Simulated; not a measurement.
# Pd3Ca3Sn3, r2SCAN: a self-consistent calculation at fixed positions

Program: an electronic-structure code (development build), plane waves with its own PAW datasets. The cell is a known structure type with other elements put in, at an estimated volume. It was generated, and needn't be a real material.

## Input

Lengths are in Å, energies in eV and positions fractional. Keys for the starting density, mixing and convergence are left out.

```yaml
crystal:
  lattice:
    - [7.723286, 0.0, 0.0]
    - [-3.861643, 6.688562, 0.0]
    - [0.0, 0.0, 3.822756]
  atoms:
    - { symbol: Pd, position: [0.3333, 0.6667, 0.0] }
    - { symbol: Pd, position: [0.6667, 0.3333, 0.0] }
    - { symbol: Ca, position: [0.605, 0.0, 0.5] }
    - { symbol: Ca, position: [0.395, 0.395, 0.5] }
    - { symbol: Ca, position: [0.0, 0.605, 0.5] }
    - { symbol: Sn, position: [0.26, 0.0, 0.0] }
    - { symbol: Sn, position: [0.74, 0.74, 0.0] }
    - { symbol: Sn, position: [0.0, 0.26, 0.0] }
    - { symbol: Pd, position: [0.0, 0.0, 0.5] }
kpoints:
  mp_grid: { grid: [3, 3, 5], shift: [0.0, 0.0, 0.5] }
magnetization:
  spin_polarized: false
scf:
  occupations: { method: fermi_dirac }
  lower_state_search: "off"
hamiltonian:
  pseudopotentials: { kind: paw }
  xc: r2scan
basis:
  ecutwfc: 500
```

## Result

- Free energy: -44545.3254 eV per cell, -4949.4806 eV per atom (its zero depends on the PAW datasets)
- Energy extrapolated to zero smearing: -44545.2780 eV per cell
- Valence electrons: 126
- k-points at the start of the run: 12
- Spin: not polarised

Electrons near each atom are the smooth valence density's integral over a sphere (radii in Å: Pd 1.40, Ca 1.40, Sn 1.40). The spheres may overlap, only waves up to 11 Å⁻¹ are summed, and the values aren't ionic charges.

| Atom | Electrons |
|---|---|
| Pd 1 | 17.32 |
| Pd 2 | 17.32 |
| Ca 3 | 8.50 |
| Ca 4 | 8.50 |
| Ca 5 | 8.50 |
| Sn 6 | 12.31 |
| Sn 7 | 12.31 |
| Sn 8 | 12.31 |
| Pd 9 | 17.46 |

Long-wave Fourier components of the smooth valence density, as the integral over the cell of the density times exp(-iG·r), in electrons:

| h k l | d, Å | Re | Im |
|---|---|---|---|
| 0 1 0 | 6.689 | 5.75 | 0.00 |
| 1 0 0 | 6.689 | 5.75 | 0.00 |
| 1 -1 0 | 6.689 | 5.73 | 0.00 |
| 1 1 0 | 3.862 | 21.3 | -6.06 |
| 1 -2 0 | 3.862 | 21.3 | -6.06 |
| 2 -1 0 | 3.862 | 21.3 | 6.06 |
| 0 0 1 | 3.823 | 23.2 | 0.00 |
| 0 2 0 | 3.344 | 0.25 | 0.00 |
| 2 0 0 | 3.344 | 0.25 | 0.00 |
| 2 -2 0 | 3.344 | 0.28 | 0.00 |
| 0 1 1 | 3.319 | -14.0 | 0.00 |
| 0 1 -1 | 3.319 | -14.0 | 0.00 |
| 1 0 1 | 3.319 | -14.0 | 0.00 |
| 1 0 -1 | 3.319 | -14.0 | 0.00 |

This state isn't known to be the ground state.
